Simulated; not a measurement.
# LaHg, a composed functional: a self-consistent calculation at fixed positions

Program: an electronic-structure code (development build), plane waves with its own PAW datasets. The cell is a known structure type with other elements put in, at an estimated volume. It was generated, and needn't be a real material.

## Input

Lengths are in Å, energies in eV and positions fractional. Keys for the starting density, mixing and convergence are left out.

```yaml
crystal:
  lattice:
    - [3.934109, 0.0, 0.0]
    - [0.0, 3.934109, 0.0]
    - [0.0, 0.0, 4.049458]
  atoms:
    - { symbol: La, position: [0.5, 0.5, 0.5] }
    - { symbol: Hg, position: [0.0, 0.0, 0.0] }
kpoints:
  mp_grid: { grid: [3, 3, 3], shift: [0, 0, 0] }
magnetization:
  spin_polarized: false
scf:
  occupations: { method: cold, width: 0.0592 }
hamiltonian:
  pseudopotentials: { kind: paw }
  xc:
    exchange: pbe
    correlation: pbe
    exx: { coeff: 0.304, omega: 0.184 }
basis:
  ecutwfc: 420
```

## Result

The hybrid ran on the mesh above. Its free energy and density were then corrected to a 5×5×5 mesh, by adding the change that a PBE run showed between the two meshes.

- Free energy: -20074.0117 eV per cell, -10037.0058 eV per atom (its zero depends on the PAW datasets)
- Valence electrons: 31
- k-points at the start of the run: 6
- Spin: not polarised

Electrons near each atom are the smooth valence density's integral over a sphere (radii in Å: La 1.40, Hg 1.40). The spheres may overlap, only waves up to 11 Å⁻¹ are summed, and the values aren't ionic charges.

| Atom | Electrons |
|---|---|
| La 1 | 8.11 |
| Hg 2 | 18.62 |

Long-wave Fourier components of the smooth valence density, as the integral over the cell of the density times exp(-iG·r), in electrons:

| h k l | d, Å | Re | Im |
|---|---|---|---|
| 0 0 1 | 4.050 | 9.38 | 0.00 |
| 0 1 0 | 3.934 | 9.35 | 0.00 |
| 1 0 0 | 3.934 | 9.35 | 0.00 |
| 0 1 1 | 2.822 | 15.3 | 0.00 |
| 0 1 -1 | 2.822 | 15.3 | 0.00 |
| 1 0 1 | 2.822 | 15.3 | 0.00 |
| 1 0 -1 | 2.822 | 15.3 | 0.00 |
| 1 1 0 | 2.782 | 15.1 | 0.00 |
| 1 -1 0 | 2.782 | 15.1 | 0.00 |
| 1 1 1 | 2.293 | 7.06 | 0.00 |
| 1 1 -1 | 2.293 | 7.06 | 0.00 |
| 1 -1 1 | 2.293 | 7.06 | 0.00 |
| 1 -1 -1 | 2.293 | 7.06 | 0.00 |
| 0 0 2 | 2.025 | 9.37 | 0.00 |

This state isn't known to be the ground state.
